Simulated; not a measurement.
# AgO2Cu, r2SCAN: a self-consistent calculation at fixed positions

Program: an electronic-structure code (development build), plane waves with its own PAW datasets. The cell matches entry 3000420 of the Crystallography Open Database, at 1.024 times its volume per atom.

## Input

Lengths are in Å, energies in eV and positions fractional. Keys for the starting density, mixing and convergence are left out.

```yaml
crystal:
  lattice:
    - [1.53176417, 0.88436183, 6.24647892]
    - [-1.53176417, 0.88436183, 6.24647892]
    - [0.0, -1.76873374, 6.24647892]
  atoms:
    - { symbol: Ag, position: [0.0, 0.0, 0.0] }
    - { symbol: O, position: [0.1112, 0.1112, 0.1112] }
    - { symbol: O, position: [0.8888, 0.8888, 0.8888] }
    - { symbol: Cu, position: [0.5, 0.5, 0.5] }
kpoints:
  mp_grid: { grid: [7, 7, 7], shift: [0.0, 0.0, 0.0] }
magnetization:
  spin_polarized: false
scf:
  occupations: { method: fermi_dirac }
  lower_state_search: "off"
hamiltonian:
  pseudopotentials: { kind: paw }
  xc: r2scan
basis:
  ecutwfc: 500
```

## Result

- Free energy: -15368.7151 eV per cell, -3842.1788 eV per atom (its zero depends on the PAW datasets)
- Energy extrapolated to zero smearing: -15368.6515 eV per cell
- Valence electrons: 50
- k-points at the start of the run: 44
- Spin: not polarised

Electrons near each atom are the smooth valence density's integral over a sphere (radii in Å: Ag 1.40, O 0.95, Cu 1.40). The spheres may overlap, only waves up to 11 Å⁻¹ are summed, and the values aren't ionic charges.

| Atom | Electrons |
|---|---|
| Ag 1 | 18.08 |
| O 2 | 5.61 |
| O 3 | 5.61 |
| Cu 4 | 18.87 |

Long-wave Fourier components of the smooth valence density, as the integral over the cell of the density times exp(-iG·r), in electrons:

| h k l | d, Å | Re | Im |
|---|---|---|---|
| 1 1 1 | 6.247 | -6.20 | 0.00 |
| 2 2 2 | 3.123 | 23.1 | 0.00 |
| 0 0 1 | 2.627 | 3.94 | 0.00 |
| 0 1 0 | 2.627 | 3.94 | 0.00 |
| 1 0 0 | 2.627 | 3.94 | 0.00 |
| 1 1 0 | 2.553 | 25.7 | 0.00 |
| 0 1 1 | 2.553 | 25.7 | 0.00 |
| 1 0 1 | 2.553 | 25.7 | 0.00 |
| 1 1 2 | 2.309 | 15.9 | 0.00 |
| 1 2 1 | 2.309 | 15.9 | 0.00 |
| 2 1 1 | 2.309 | 15.9 | 0.00 |
| 2 1 2 | 2.165 | -8.92 | 0.00 |
| 1 2 2 | 2.165 | -8.92 | 0.00 |
| 2 2 1 | 2.165 | -8.92 | 0.00 |

This state isn't known to be the ground state.
